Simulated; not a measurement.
# Nb2P2O10, a composed functional: a self-consistent calculation at fixed positions

Program: an electronic-structure code (development build), plane waves with its own PAW datasets. The cell matches entry 1517720 of the Crystallography Open Database, at 1.050 times its volume per atom.

## Input

Lengths are in Å, energies in eV and positions fractional. Keys for the starting density, mixing and convergence are left out.

```yaml
crystal:
  lattice:
    - [6.49527992, 0.0, 0.0]
    - [0.0, 6.49527992, 0.0]
    - [0.0, 0.0, 4.17136274]
  atoms:
    - { symbol: Nb, position: [0.25, 0.25, 0.7826] }
    - { symbol: Nb, position: [0.75, 0.75, 0.2174] }
    - { symbol: P, position: [0.25, 0.75, 0.5] }
    - { symbol: P, position: [0.75, 0.25, 0.5] }
    - { symbol: O, position: [0.25, 0.25, 0.2074] }
    - { symbol: O, position: [0.75, 0.75, 0.7926] }
    - { symbol: O, position: [0.7422, 0.4453, 0.2865] }
    - { symbol: O, position: [0.0547, 0.7422, 0.2865] }
    - { symbol: O, position: [0.7578, 0.0547, 0.2865] }
    - { symbol: O, position: [0.4453, 0.7578, 0.2865] }
    - { symbol: O, position: [0.2578, 0.5547, 0.7135] }
    - { symbol: O, position: [0.9453, 0.2578, 0.7135] }
    - { symbol: O, position: [0.2422, 0.9453, 0.7135] }
    - { symbol: O, position: [0.5547, 0.2422, 0.7135] }
kpoints:
  mp_grid: { grid: [3, 3, 4], shift: [0.0, 0.0, 0.0] }
magnetization:
  spin_polarized: false
scf:
  occupations: { method: cold, width: 0.0229 }
  lower_state_search: "off"
hamiltonian:
  pseudopotentials: { kind: paw }
  xc: { exchange: slater, correlation: vwn5 }
basis:
  ecutwfc: 420
```

## Result

- Free energy: -15901.5292 eV per cell, -1135.8235 eV per atom (its zero depends on the PAW datasets)
- Energy extrapolated to zero smearing: -15901.5292 eV per cell
- Valence electrons: 96
- k-points at the start of the run: 9
- Spin: not polarised

Electrons near each atom are the smooth valence density's integral over a sphere (radii in Å: Nb 1.40, P 1.39, O 0.95). The spheres may overlap, only waves up to 11 Å⁻¹ are summed, and the values aren't ionic charges.

| Atom | Electrons |
|---|---|
| Nb 1 | 12.06 |
| Nb 2 | 12.06 |
| P 3 | 9.40 |
| P 4 | 9.40 |
| O 5 | 5.69 |
| O 6 | 5.69 |
| O 7 | 5.89 |
| O 8 | 5.89 |
| O 9 | 5.89 |
| O 10 | 5.89 |
| O 11 | 5.89 |
| O 12 | 5.89 |
| O 13 | 5.89 |
| O 14 | 5.89 |

Long-wave Fourier components of the smooth valence density, as its integral over the cell times exp(-iG·r), in electrons:

| h k l | d, Å | Re | Im |
|---|---|---|---|
| 1 1 0 | 4.593 | -8.99 | 0.00 |
| 1 -1 0 | 4.593 | 8.99 | 0.00 |
| 0 0 1 | 4.171 | -8.16 | 0.00 |
| 0 1 1 | 3.510 | 18.1 | 0.00 |
| 0 1 -1 | 3.510 | -18.1 | 0.00 |
| 1 0 1 | 3.510 | 18.1 | 0.00 |
| 1 0 -1 | 3.510 | -18.1 | 0.00 |
| 0 2 0 | 3.248 | -31.1 | 0.00 |
| 2 0 0 | 3.248 | -31.1 | 0.00 |
| 1 1 1 | 3.088 | -11.1 | 0.00 |
| 1 1 -1 | 3.088 | -11.1 | 0.00 |
| 1 -1 1 | 3.088 | 11.1 | 0.00 |
| 1 -1 -1 | 3.088 | 11.1 | 0.00 |
| 0 2 1 | 2.563 | -1.69 | 0.00 |

This state isn't known to be the ground state.
